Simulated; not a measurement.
# BiEu, a composed functional: a self-consistent calculation at fixed positions

Program: an electronic-structure code (development build), plane waves with its own PAW datasets. The cell is a known structure type with other elements put in, then strained and with its atoms displaced. It was generated, and needn't be a real material.

## Input

Lengths are in Å, energies in eV and positions fractional. Keys for the starting density, mixing and convergence are left out.

```yaml
crystal:
  lattice:
    - [-0.023951, 3.246528, 3.249379]
    - [3.248312, -0.020661, 3.246088]
    - [3.259715, 3.254642, -0.032065]
  atoms:
    - { symbol: Bi, position: [0.003647, 0.017609, 0.998696] }
    - { symbol: Eu, position: [0.492671, 0.519263, 0.47402], spin: 7.0 }
kpoints:
  mp_grid: { grid: [3, 3, 3], shift: [0, 0, 0] }
magnetization:
  spin_polarized: true
scf:
  occupations: { method: fermi_dirac }
hamiltonian:
  pseudopotentials: { kind: paw }
  xc:
    exchange: pbe
    correlation: pbe
    exx: { coeff: 0.138, omega: 0.117 }
basis:
  ecutwfc: 420
```

## Result

The hybrid ran on the mesh above. Its free energy and density were then corrected to a 5×5×5 mesh, by adding the change that a PBE run showed between the two meshes.

- Free energy: -21167.7031 eV per cell, -10583.8515 eV per atom (its zero depends on the PAW datasets)
- Valence electrons: 32
- k-points at the start of the run: 14
- Spin: collinear
- Total spin moment of the cell: about 6.8 μB

Electrons near each atom are the smooth valence density's integral over a sphere (radii in Å: Bi 1.40, Eu 1.40). The spheres may overlap, only waves up to 11 Å⁻¹ are summed, and the values aren't ionic charges. The spin moments are the program's own, from other spheres that don't overlap.

| Atom | Electrons | Spin moment, μB |
|---|---|---|
| Bi 1 | 12.99 | -0.05 |
| Eu 2 | 14.80 | 6.76 |

Long-wave Fourier components of the smooth valence density, as its integral over the cell times exp(-iG·r), in electrons:

| h k l | d, Å | Re | Im |
|---|---|---|---|
| 0 0 1 | 3.788 | -1.55 | -1.80 |
| 1 0 0 | 3.776 | -1.69 | -0.76 |
| 0 1 0 | 3.771 | -1.67 | 0.31 |
| 1 1 1 | 3.739 | -1.73 | -2.23 |
| 0 1 1 | 3.266 | 19.0 | -0.44 |
| 1 1 0 | 3.264 | 18.9 | -1.93 |
| 1 0 1 | 3.261 | 18.8 | 2.03 |
| 1 0 -1 | 2.321 | 13.0 | -1.05 |
| 0 1 -1 | 2.317 | 12.7 | -2.75 |
| 1 -1 0 | 2.312 | 12.9 | 1.72 |
| 1 1 2 | 2.303 | 12.6 | 1.19 |
| 2 1 1 | 2.297 | 12.7 | 0.17 |
| 1 2 1 | 2.296 | 12.7 | -1.53 |
| 1 1 -1 | 1.978 | -1.62 | 0.83 |

This state isn't known to be the ground state.
